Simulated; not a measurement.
# Be3F6, a composed functional: a self-consistent calculation at fixed positions

Program: an electronic-structure code (development build), plane waves with its own PAW datasets. The cell is disordered. It was generated, and needn't be a real material.

## Input

Lengths are in Å, energies in eV and positions fractional. Keys for the starting density, mixing and convergence are left out.

```yaml
crystal:
  lattice:
    - [5.166204, -0.469271, 0.349828]
    - [0.242252, 4.478383, 0.343435]
    - [0.041197, 0.548134, 5.527922]
  atoms:
    - { symbol: Be, position: [0.063174, 0.398219, 0.364244] }
    - { symbol: Be, position: [0.129872, 0.833057, 0.671831] }
    - { symbol: Be, position: [0.614941, 0.829294, 0.874913] }
    - { symbol: F, position: [0.246574, 0.301629, 0.868418] }
    - { symbol: F, position: [0.669246, 0.374224, 0.660639] }
    - { symbol: F, position: [0.529013, 0.583432, 0.314943] }
    - { symbol: F, position: [0.33386, 0.005403, 0.207384] }
    - { symbol: F, position: [0.671224, 0.037389, 0.419749] }
    - { symbol: F, position: [0.817229, 0.27499, 0.020518] }
kpoints:
  mp_grid: { grid: [4, 4, 4], shift: [0.5, 0.0, 0.5] }
magnetization:
  spin_polarized: false
scf:
  occupations: { method: fermi_dirac }
  lower_state_search: "off"
hamiltonian:
  pseudopotentials: { kind: paw }
  xc: { exchange: { rpw86: 0.36, pbe: 0.64 }, correlation: lda }
basis:
  ecutwfc: 420
```

## Result

- Free energy: -5195.3328 eV per cell, -577.2592 eV per atom (its zero depends on the PAW datasets)
- Energy extrapolated to zero smearing: -5195.2140 eV per cell
- Valence electrons: 48
- k-points at the start of the run: 32
- Spin: not polarised

Electrons near each atom are the smooth valence density's integral over a sphere (radii in Å: Be 1.31, F 0.96). The spheres may overlap, only waves up to 11 Å⁻¹ are summed, and the values aren't ionic charges.

| Atom | Electrons |
|---|---|
| Be 1 | 0.68 |
| Be 2 | 0.88 |
| Be 3 | 0.69 |
| F 4 | 6.52 |
| F 5 | 6.51 |
| F 6 | 6.51 |
| F 7 | 6.52 |
| F 8 | 6.50 |
| F 9 | 6.54 |

Long-wave Fourier components of the smooth valence density, as its integral over the cell times exp(-iG·r), in electrons:

| h k l | d, Å | Re | Im |
|---|---|---|---|
| 0 0 1 | 5.456 | 0.38 | -5.12 |
| 1 0 0 | 5.183 | -12.3 | 6.01 |
| 0 1 0 | 4.425 | -0.31 | -14.5 |
| 1 0 1 | 3.901 | 6.64 | -0.47 |
| 0 1 1 | 3.780 | 6.82 | -15.5 |
| 1 0 -1 | 3.630 | 8.16 | -14.1 |
| 1 -1 0 | 3.440 | -3.01 | -0.60 |
| 1 1 0 | 3.295 | 4.53 | -6.10 |
| 0 1 -1 | 3.173 | -8.99 | 0.79 |
| 1 1 1 | 3.073 | -8.76 | -5.89 |
| 1 -1 -1 | 3.035 | -2.83 | -2.69 |
| 1 -1 1 | 2.798 | 1.93 | 2.55 |
| 0 0 2 | 2.728 | -3.05 | 4.66 |
| 1 1 -1 | 2.622 | 2.41 | -4.85 |

This state isn't known to be the ground state.
